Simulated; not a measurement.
# K2Al2Si2O8, a composed functional: a self-consistent calculation at fixed positions

Program: an electronic-structure code (development build), plane waves with its own PAW datasets. The cell is disordered. It was generated, and needn't be a real material.

## Input

Lengths are in Å, energies in eV and positions fractional. Keys for the starting density, mixing and convergence are left out.

```yaml
crystal:
  lattice:
    - [6.488334, 0.581233, 0.750433]
    - [-0.666955, 5.964495, -1.600194]
    - [0.231245, -0.374873, 6.005853]
  atoms:
    - { symbol: K, position: [0.286922, 0.939755, 0.758087] }
    - { symbol: K, position: [0.764397, 0.207285, 0.021068] }
    - { symbol: Al, position: [0.342137, 0.202534, 0.372518] }
    - { symbol: Al, position: [0.895104, 0.689233, 0.950549] }
    - { symbol: Si, position: [0.502923, 0.747219, 0.090651] }
    - { symbol: Si, position: [0.682757, 0.627858, 0.600558] }
    - { symbol: O, position: [0.222275, 0.52062, 0.903089] }
    - { symbol: O, position: [0.668926, 0.937284, 0.45719] }
    - { symbol: O, position: [0.201531, 0.526074, 0.229214] }
    - { symbol: O, position: [0.490534, 0.392384, 0.764284] }
    - { symbol: O, position: [0.46887, 0.537348, 0.328932] }
    - { symbol: O, position: [0.189373, 0.848732, 0.288307] }
    - { symbol: O, position: [0.739779, 0.252981, 0.513133] }
    - { symbol: O, position: [0.971402, 0.440072, 0.419742] }
kpoints:
  mp_grid: { grid: [3, 3, 3], shift: [0.0, 0.0, 0.0] }
magnetization:
  spin_polarized: false
scf:
  occupations: { method: fermi_dirac }
  lower_state_search: "off"
hamiltonian:
  pseudopotentials: { kind: paw }
  xc: { exchange: { rpbe: 0.7, pbe: 0.3 }, correlation: lda }
basis:
  ecutwfc: 420
```

## Result

- Free energy: -10124.6907 eV per cell, -723.1922 eV per atom (its zero depends on the PAW datasets)
- Energy extrapolated to zero smearing: -10124.5875 eV per cell
- Valence electrons: 80
- k-points at the start of the run: 14
- Spin: not polarised

Electrons near each atom are the smooth valence density's integral over a sphere (radii in Å: K 1.40, Al 1.40, Si 1.40, O 0.95). The spheres may overlap, only waves up to 11 Å⁻¹ are summed, and the values aren't ionic charges.

| Atom | Electrons |
|---|---|
| K 1 | 7.87 |
| K 2 | 7.86 |
| Al 3 | 1.56 |
| Al 4 | 1.78 |
| Si 5 | 2.91 |
| Si 6 | 2.97 |
| O 7 | 5.39 |
| O 8 | 5.39 |
| O 9 | 5.29 |
| O 10 | 5.41 |
| O 11 | 5.51 |
| O 12 | 5.42 |
| O 13 | 5.36 |
| O 14 | 5.38 |

Long-wave Fourier components of the smooth valence density, as the integral over the cell of the density times exp(-iG·r), in electrons:

| h k l | d, Å | Re | Im |
|---|---|---|---|
| 1 0 0 | 6.487 | -8.69 | -3.44 |
| 0 1 0 | 5.883 | -10.8 | -1.06 |
| 0 0 1 | 5.649 | -5.92 | -5.03 |
| 0 1 -1 | 4.930 | -6.14 | -4.97 |
| 1 0 1 | 4.585 | 0.59 | -13.3 |
| 1 -1 0 | 4.366 | -15.4 | 6.34 |
| 1 1 0 | 4.349 | 14.1 | 4.83 |
| 1 -1 1 | 4.182 | 10.5 | 6.58 |
| 1 0 -1 | 3.996 | 2.06 | -1.82 |
| 1 1 -1 | 3.711 | 2.21 | 6.66 |
| 0 1 1 | 3.551 | 3.09 | 4.26 |
| 2 0 0 | 3.243 | -15.0 | -4.58 |
| 1 1 1 | 3.231 | 6.84 | 3.40 |
| 0 2 -1 | 3.033 | -0.60 | -7.47 |

This state isn't known to be the ground state.
